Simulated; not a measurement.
# PbNaBr3, r2SCAN: a self-consistent calculation at fixed positions

Program: an electronic-structure code (development build), plane waves with its own PAW datasets. The cell is a known structure type with other elements put in, then strained and with its atoms displaced. It was generated, and needn't be a real material.

## Input

Lengths are in Å, energies in eV and positions fractional. Keys for the starting density, mixing and convergence are left out.

```yaml
crystal:
  lattice:
    - [5.247748, -0.055775, 0.000177]
    - [-0.055775, 5.23801, -0.042898]
    - [0.000177, -0.042898, 5.181673]
  atoms:
    - { symbol: Pb, position: [0.492482, 0.499516, 0.455582] }
    - { symbol: Na, position: [0.014233, 0.01503, 0.988517] }
    - { symbol: Br, position: [0.006181, 0.523291, 0.491415] }
    - { symbol: Br, position: [0.496915, 0.972627, 0.48752] }
    - { symbol: Br, position: [0.497973, 0.492258, 0.996332] }
kpoints:
  mp_grid: { grid: [4, 4, 4], shift: [0.0, 0.5, 0.5] }
magnetization:
  spin_polarized: false
scf:
  occupations: { method: methfessel_paxton, width: 0.0199 }
  lower_state_search: "off"
hamiltonian:
  pseudopotentials: { kind: paw }
  xc: r2scan
basis:
  ecutwfc: 500
```

## Result

- Free energy: -21790.7793 eV per cell, -4358.1559 eV per atom (its zero depends on the PAW datasets)
- Energy extrapolated to zero smearing: -21790.7793 eV per cell
- Valence electrons: 44
- k-points at the start of the run: 32
- Spin: not polarised

Electrons near each atom are the smooth valence density's integral over a sphere (radii in Å: Pb 1.40, Na 1.40, Br 1.40). The spheres may overlap, only waves up to 11 Å⁻¹ are summed, and the values aren't ionic charges.

| Atom | Electrons |
|---|---|
| Pb 1 | 12.42 |
| Na 2 | 8.03 |
| Br 3 | 6.27 |
| Br 4 | 6.29 |
| Br 5 | 6.34 |

Long-wave Fourier components of the smooth valence density, as its integral over the cell times exp(-iG·r), in electrons:

| h k l | d, Å | Re | Im |
|---|---|---|---|
| 1 0 0 | 5.247 | -8.64 | -1.58 |
| 0 1 0 | 5.237 | -8.66 | 0.63 |
| 0 0 1 | 5.181 | -8.14 | -3.00 |
| 1 -1 0 | 3.747 | 12.2 | 0.42 |
| 0 1 -1 | 3.714 | 11.6 | -4.84 |
| 1 0 -1 | 3.687 | 11.7 | -3.02 |
| 1 0 1 | 3.686 | 11.6 | 2.89 |
| 1 1 0 | 3.668 | 12.0 | -0.60 |
| 0 1 1 | 3.653 | 11.8 | 0.71 |
| 1 -1 1 | 3.053 | 8.29 | -1.64 |
| 1 -1 -1 | 3.019 | 7.95 | 0.62 |
| 1 1 -1 | 3.010 | 7.67 | -0.26 |
| 1 1 1 | 2.977 | 7.89 | -2.51 |
| 2 0 0 | 2.623 | 19.2 | -0.56 |

This state isn't known to be the ground state.
